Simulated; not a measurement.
# Ge2Y2Au2, a composed functional: a self-consistent calculation at fixed positions

Program: an electronic-structure code (development build), plane waves with its own PAW datasets. The cell is a known structure type with other elements put in, then strained and with its atoms displaced. It was generated, and needn't be a real material.

## Input

Lengths are in Å, energies in eV and positions fractional. Keys for the starting density, mixing and convergence are left out.

```yaml
crystal:
  lattice:
    - [2.198061, 3.803196, -0.011123]
    - [-2.198459, 3.803426, -0.041724]
    - [0.048671, -0.048527, 6.984651]
  atoms:
    - { symbol: Ge, position: [0.691585, 0.642444, 0.47321] }
    - { symbol: Ge, position: [0.342426, 0.35313, 0.975843] }
    - { symbol: "Y", position: [0.033617, 0.983981, 0.285615] }
    - { symbol: "Y", position: [0.983514, 0.016023, 0.745945] }
    - { symbol: Au, position: [0.633235, 0.680967, 0.084816] }
    - { symbol: Au, position: [0.337387, 0.25079, 0.579348] }
kpoints:
  mp_grid: { grid: [3, 3, 2], shift: [0, 0, 0] }
magnetization:
  spin_polarized: false
scf:
  occupations: { method: fermi_dirac }
hamiltonian:
  pseudopotentials: { kind: paw }
  xc: { preset: r2scan0, exx: 0.193 }
basis:
  ecutwfc: 500
```

## Result

The hybrid ran on the mesh above. Its free energy and density were then corrected to a 5×5×3 mesh, by adding the change that an r2SCAN run showed between the two meshes.

- Free energy: -42649.7069 eV per cell, -7108.2845 eV per atom (its zero depends on the PAW datasets)
- Valence electrons: 88
- k-points at the start of the run: 10
- Spin: not polarised

Electrons near each atom are the smooth valence density's integral over a sphere (radii in Å: Ge 1.40, Y 1.40, Au 1.40). The spheres may overlap, only waves up to 11 Å⁻¹ are summed, and the values aren't ionic charges.

| Atom | Electrons |
|---|---|
| Ge 1 | 13.37 |
| Ge 2 | 13.17 |
| Y 3 | 8.98 |
| Y 4 | 9.02 |
| Au 5 | 18.13 |
| Au 6 | 18.30 |

Long-wave Fourier components of the smooth valence density, as the integral over the cell of the density times exp(-iG·r), in electrons:

| h k l | d, Å | Re | Im |
|---|---|---|---|
| 0 0 1 | 6.984 | -2.52 | -0.51 |
| 1 0 0 | 3.806 | -13.5 | -1.16 |
| 0 1 0 | 3.806 | -6.20 | -1.47 |
| 1 1 0 | 3.803 | -13.4 | -5.41 |
| 0 0 2 | 3.492 | 21.9 | -13.7 |
| 0 1 -1 | 3.369 | -21.8 | 2.19 |
| 1 1 -1 | 3.360 | 18.4 | 4.62 |
| 1 0 1 | 3.349 | 6.31 | 1.22 |
| 1 0 -1 | 3.335 | -16.1 | -1.12 |
| 1 1 1 | 3.321 | -7.36 | 0.34 |
| 0 1 1 | 3.316 | 9.96 | 8.09 |
| 0 1 -2 | 2.598 | -19.8 | -3.13 |
| 1 1 -2 | 2.590 | -18.3 | -10.4 |
| 1 0 2 | 2.580 | -22.6 | 9.45 |

This state isn't known to be the ground state.
